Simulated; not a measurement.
# Sr3Cd6Sb6, r2SCAN: a self-consistent calculation at fixed positions

Program: an electronic-structure code (development build), plane waves with its own PAW datasets. The cell is a slab in vacuum. It was generated, and needn't be a real material.

## Input

Lengths are in Å, energies in eV and positions fractional. Keys for the starting density, mixing and convergence are left out.

```yaml
crystal:
  lattice:
    - [4.766335, 0.0, 0.0]
    - [-2.357632, 8.919879, 0.0]
    - [0.0, 0.0, 22.228743]
  atoms:
    - { symbol: Sr, position: [0.197143, 0.893293, 0.085346] }
    - { symbol: Sr, position: [0.5821, 0.67609, 0.245828] }
    - { symbol: Sr, position: [0.972034, 0.467973, 0.410849] }
    - { symbol: Cd, position: [0.980257, 0.458366, 0.13031] }
    - { symbol: Cd, position: [0.359642, 0.24621, 0.296207] }
    - { symbol: Cd, position: [0.756089, 0.030122, 0.45945] }
    - { symbol: Cd, position: [0.410292, 0.325504, 0.034591] }
    - { symbol: Cd, position: [0.802634, 0.114157, 0.197928] }
    - { symbol: Cd, position: [0.195146, 0.899723, 0.361607] }
    - { symbol: Sb, position: [0.825737, 0.158814, 0.069477] }
    - { symbol: Sb, position: [0.238145, 0.954051, 0.237107] }
    - { symbol: Sb, position: [0.614598, 0.732901, 0.398117] }
    - { symbol: Sb, position: [0.564103, 0.631124, 0.095425] }
    - { symbol: Sb, position: [0.961635, 0.413877, 0.260329] }
    - { symbol: Sb, position: [0.341515, 0.19489, 0.425133] }
kpoints:
  mp_grid: { grid: [4, 2, 1], shift: [0.5, 0.0, 0.0] }
magnetization:
  spin_polarized: false
scf:
  occupations: { method: fermi_dirac }
  lower_state_search: "off"
hamiltonian:
  pseudopotentials: { kind: paw }
  xc: r2scan
basis:
  ecutwfc: 500
```

## Result

- Free energy: -99276.5345 eV per cell, -6618.4356 eV per atom (its zero depends on the PAW datasets)
- Energy extrapolated to zero smearing: -99276.5315 eV per cell
- Valence electrons: 240
- k-points at the start of the run: 4
- Spin: not polarised

Electrons near each atom are the smooth valence density's integral over a sphere (radii in Å: Sr 1.40, Cd 1.40, Sb 1.40). The spheres may overlap, only waves up to 11 Å⁻¹ are summed, and the values aren't ionic charges.

| Atom | Electrons |
|---|---|
| Sr 1 | 7.97 |
| Sr 2 | 7.98 |
| Sr 3 | 7.96 |
| Cd 4 | 18.66 |
| Cd 5 | 18.69 |
| Cd 6 | 18.61 |
| Cd 7 | 18.60 |
| Cd 8 | 18.68 |
| Cd 9 | 18.69 |
| Sb 10 | 13.17 |
| Sb 11 | 13.23 |
| Sb 12 | 13.17 |
| Sb 13 | 13.17 |
| Sb 14 | 13.22 |
| Sb 15 | 13.17 |

Long-wave Fourier components of the smooth valence density, as its integral over the cell times exp(-iG·r), in electrons:

| h k l | d, Å | Re | Im |
|---|---|---|---|
| 0 0 1 | 22.229 | 2.80 | -157 |
| 0 0 2 | 11.114 | -3.86 | 0.14 |
| 0 1 0 | 8.920 | 18.7 | -37.8 |
| 0 1 1 | 8.278 | -53.0 | -27.0 |
| 0 1 -1 | 8.278 | -13.6 | -5.96 |
| 0 0 3 | 7.410 | 3.98 | -57.5 |
| 0 1 2 | 6.957 | -10.9 | 21.2 |
| 0 1 -2 | 6.957 | 13.2 | -29.6 |
| 0 1 3 | 5.700 | -0.90 | -1.04 |
| 0 1 -3 | 5.700 | -14.1 | -5.21 |
| 0 0 4 | 5.557 | -5.05 | -1.95 |
| 0 1 4 | 4.717 | 6.17 | -11.5 |
| 0 1 -4 | 4.717 | 22.2 | -58.6 |
| 1 0 0 | 4.608 | -2.11 | -0.68 |

This state isn't known to be the ground state.
